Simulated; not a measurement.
# CuC2N2S2, a composed functional: a self-consistent calculation at fixed positions

Program: an electronic-structure code (development build), plane waves with its own PAW datasets. The cell is strained, with displaced atoms. It was generated, and needn't be a real material.

## Input

Lengths are in Å, energies in eV and positions fractional. Keys for the starting density, mixing and convergence are left out.

```yaml
crystal:
  lattice:
    - [4.002741, -0.014151, -0.000741]
    - [1.678574, 5.261647, 0.022558]
    - [0.527683, 1.146543, 6.069026]
  atoms:
    - { symbol: Cu, position: [0.000654, 0.003778, 0.994678] }
    - { symbol: C, position: [0.215792, 0.519495, 0.794596] }
    - { symbol: C, position: [0.763178, 0.477142, 0.221895] }
    - { symbol: "N", position: [0.830983, 0.279861, 0.156976] }
    - { symbol: "N", position: [0.139589, 0.722278, 0.844554] }
    - { symbol: S, position: [0.3211, 0.225808, 0.709366] }
    - { symbol: S, position: [0.688064, 0.763193, 0.280572] }
kpoints:
  mp_grid: { grid: [5, 4, 3], shift: [0.0, 0.0, 0.5] }
magnetization:
  spin_polarized: false
scf:
  occupations: { method: fermi_dirac }
  lower_state_search: "off"
hamiltonian:
  pseudopotentials: { kind: paw }
  xc: { exchange: { rpbe: 0.35, slater: 0.65 }, correlation: pbe }
basis:
  ecutwfc: 420
```

## Result

- Free energy: -9533.6962 eV per cell, -1361.9566 eV per atom (its zero depends on the PAW datasets)
- Energy extrapolated to zero smearing: -9533.6448 eV per cell
- Valence electrons: 49
- k-points at the start of the run: 31
- Spin: not polarised

Electrons near each atom are the smooth valence density's integral over a sphere (radii in Å: Cu 1.40, C 1.06, N 1.02, S 1.32). The spheres may overlap, only waves up to 11 Å⁻¹ are summed, and the values aren't ionic charges.

| Atom | Electrons |
|---|---|
| Cu 1 | 18.79 |
| C 2 | 4.70 |
| C 3 | 4.79 |
| N 4 | 5.28 |
| N 5 | 5.34 |
| S 6 | 5.42 |
| S 7 | 5.60 |

Long-wave Fourier components of the smooth valence density, as the integral over the cell of the density times exp(-iG·r), in electrons:

| h k l | d, Å | Re | Im |
|---|---|---|---|
| 0 0 1 | 6.064 | 22.0 | 0.40 |
| 0 1 0 | 5.171 | 10.2 | -0.43 |
| 0 1 1 | 4.366 | 14.3 | 0.84 |
| 1 0 0 | 3.817 | 18.2 | 0.50 |
| 1 1 0 | 3.613 | 14.5 | -0.04 |
| 0 1 -1 | 3.610 | 13.9 | -0.97 |
| 1 1 1 | 3.341 | 8.46 | -0.15 |
| 1 0 1 | 3.265 | 32.3 | 1.15 |
| 1 0 -1 | 3.196 | 3.40 | -1.06 |
| 0 0 2 | 3.032 | 3.35 | 1.12 |
| 1 1 -1 | 2.911 | 27.1 | 0.14 |
| 0 1 2 | 2.864 | 9.73 | 0.18 |
| 1 -1 0 | 2.717 | 10.8 | -0.58 |
| 0 2 0 | 2.586 | 7.61 | -0.80 |

This state isn't known to be the ground state.
